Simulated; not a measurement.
# Zn4Pd2O8, PBE: a self-consistent calculation at fixed positions

Program: an electronic-structure code (development build), plane waves with its own PAW datasets. The cell is strained, with displaced atoms. It was generated, and needn't be a real material.

## Input

Lengths are in Å, energies in eV and positions fractional. Keys for the starting density, mixing and convergence are left out.

```yaml
crystal:
  lattice:
    - [-0.053033, 4.311048, 4.218763]
    - [4.305783, 0.033309, 4.132421]
    - [4.32374, 4.242663, 0.015352]
  atoms:
    - { symbol: Zn, position: [0.500273, 0.460869, 0.534232] }
    - { symbol: Zn, position: [0.946146, 0.50451, 0.522617] }
    - { symbol: Zn, position: [0.54778, 0.485842, 0.959143] }
    - { symbol: Zn, position: [0.505842, 0.028715, 0.493964] }
    - { symbol: Pd, position: [0.885041, 0.927411, 0.839529] }
    - { symbol: Pd, position: [0.114481, 0.143021, 0.154212] }
    - { symbol: O, position: [0.260314, 0.243344, 0.220286] }
    - { symbol: O, position: [0.255952, 0.732894, 0.762765] }
    - { symbol: O, position: [0.210366, 0.20974, 0.824268] }
    - { symbol: O, position: [0.739783, 0.296457, 0.726138] }
    - { symbol: O, position: [0.728428, 0.275788, 0.287034] }
    - { symbol: O, position: [0.777038, 0.740166, 0.766172] }
    - { symbol: O, position: [0.238999, 0.736143, 0.203997] }
    - { symbol: O, position: [0.748159, 0.774867, 0.21364] }
kpoints:
  mp_grid: { grid: [4, 4, 4], shift: [0.0, 0.0, 0.5] }
magnetization:
  spin_polarized: false
scf:
  occupations: { method: fermi_dirac }
  lower_state_search: "off"
hamiltonian:
  pseudopotentials: { kind: paw }
  xc: pbe
basis:
  ecutwfc: 420
```

## Result

- Free energy: -31742.5713 eV per cell, -2267.3265 eV per atom (its zero depends on the PAW datasets)
- Energy extrapolated to zero smearing: -31742.4601 eV per cell
- Valence electrons: 132
- k-points at the start of the run: 32
- Spin: not polarised

Electrons near each atom are the smooth valence density's integral over a sphere (radii in Å: Zn 1.40, Pd 1.40, O 0.95). The spheres may overlap, only waves up to 11 Å⁻¹ are summed, and the values aren't ionic charges.

| Atom | Electrons |
|---|---|
| Zn 1 | 11.80 |
| Zn 2 | 11.96 |
| Zn 3 | 11.87 |
| Zn 4 | 11.31 |
| Pd 5 | 18.43 |
| Pd 6 | 19.41 |
| O 7 | 6.03 |
| O 8 | 5.63 |
| O 9 | 5.82 |
| O 10 | 5.99 |
| O 11 | 5.73 |
| O 12 | 5.69 |
| O 13 | 5.51 |
| O 14 | 5.62 |

Long-wave Fourier components of the smooth valence density, as its integral over the cell times exp(-iG·r), in electrons:

| h k l | d, Å | Re | Im |
|---|---|---|---|
| 1 0 0 | 4.994 | 2.76 | 6.93 |
| 1 1 1 | 4.912 | -2.01 | 4.95 |
| 0 0 1 | 4.886 | 1.13 | 6.04 |
| 0 1 0 | 4.858 | 0.93 | -9.25 |
| 0 1 1 | 4.341 | -2.06 | -1.32 |
| 1 0 1 | 4.259 | -3.49 | -6.75 |
| 1 1 0 | 4.167 | 5.43 | -2.74 |
| 1 -1 0 | 3.052 | 22.3 | -7.38 |
| 1 0 -1 | 3.031 | 25.3 | -5.31 |
| 1 1 2 | 3.028 | -21.8 | 4.86 |
| 2 1 1 | 3.015 | -22.6 | 6.97 |
| 1 2 1 | 2.981 | -21.7 | 7.69 |
| 0 1 -1 | 2.943 | 21.7 | 5.45 |
| 1 -1 -1 | 2.627 | 27.7 | 3.51 |

This state isn't known to be the ground state.
